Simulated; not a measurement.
# Cu2MgS2, a composed functional: a self-consistent calculation at fixed positions

Program: an electronic-structure code (development build), plane waves with its own PAW datasets. The cell is a known structure type with other elements put in, then strained and with its atoms displaced. It was generated, and needn't be a real material.

## Input

Lengths are in Å, energies in eV and positions fractional. Keys for the starting density, mixing and convergence are left out.

```yaml
crystal:
  lattice:
    - [1.960941, 3.137696, 0.087852]
    - [-1.906101, 3.106034, 0.108498]
    - [-0.03418, 0.187681, 6.330562]
  atoms:
    - { symbol: Cu, position: [0.309002, 0.341338, 0.383501], spin: 1.0 }
    - { symbol: Cu, position: [0.669665, 0.670592, 0.616842], spin: 1.0 }
    - { symbol: Mg, position: [0.023035, 0.002534, 0.993385] }
    - { symbol: S, position: [0.320587, 0.341885, 0.742611] }
    - { symbol: S, position: [0.665563, 0.679628, 0.261674] }
kpoints:
  mp_grid: { grid: [3, 3, 2], shift: [0, 0, 0] }
magnetization:
  spin_polarized: true
scf:
  occupations: { method: fermi_dirac }
hamiltonian:
  pseudopotentials: { kind: paw }
  xc:
    exchange: pbe
    correlation: pbe
    exx: [{ coeff: 0.374, omega: 0.871 }, { coeff: 0.04 }]
basis:
  ecutwfc: 420
```

## Result

The hybrid ran on the mesh above. Its free energy and density were then corrected to a 5×6×3 mesh, by adding the change that a PBE run showed between the two meshes.

- Free energy: -16979.9377 eV per cell, -3395.9875 eV per atom (its zero depends on the PAW datasets)
- Valence electrons: 60
- k-points at the start of the run: 10
- Spin: collinear, with every site's spin moment under 0.01 μB

Electrons near each atom are the smooth valence density's integral over a sphere (radii in Å: Cu 1.40, Mg 1.40, S 1.32). The spheres may overlap, only waves up to 11 Å⁻¹ are summed, and the values aren't ionic charges.

| Atom | Electrons |
|---|---|
| Cu 1 | 19.06 |
| Cu 2 | 19.07 |
| Mg 3 | 8.86 |
| S 4 | 5.63 |
| S 5 | 5.61 |

Long-wave Fourier components of the smooth valence density, as its integral over the cell times exp(-iG·r), in electrons:

| h k l | d, Å | Re | Im |
|---|---|---|---|
| 0 0 1 | 6.321 | -18.1 | 0.40 |
| 1 0 0 | 3.312 | -8.52 | -2.07 |
| 0 1 0 | 3.260 | -11.1 | 0.66 |
| 0 0 2 | 3.161 | 4.54 | 0.76 |
| 1 1 0 | 3.117 | -12.8 | -1.57 |
| 1 0 1 | 2.961 | 3.20 | -1.15 |
| 0 1 1 | 2.948 | 5.91 | 0.03 |
| 1 0 -1 | 2.907 | 29.0 | 0.25 |
| 1 1 1 | 2.866 | 30.8 | 0.11 |
| 0 1 -1 | 2.850 | 30.1 | -1.16 |
| 1 1 -1 | 2.730 | 6.53 | -1.51 |
| 0 1 2 | 2.318 | 27.8 | -0.49 |
| 1 0 2 | 2.313 | 29.1 | 1.06 |
| 1 1 2 | 2.291 | -14.4 | -1.19 |

This state isn't known to be the ground state.
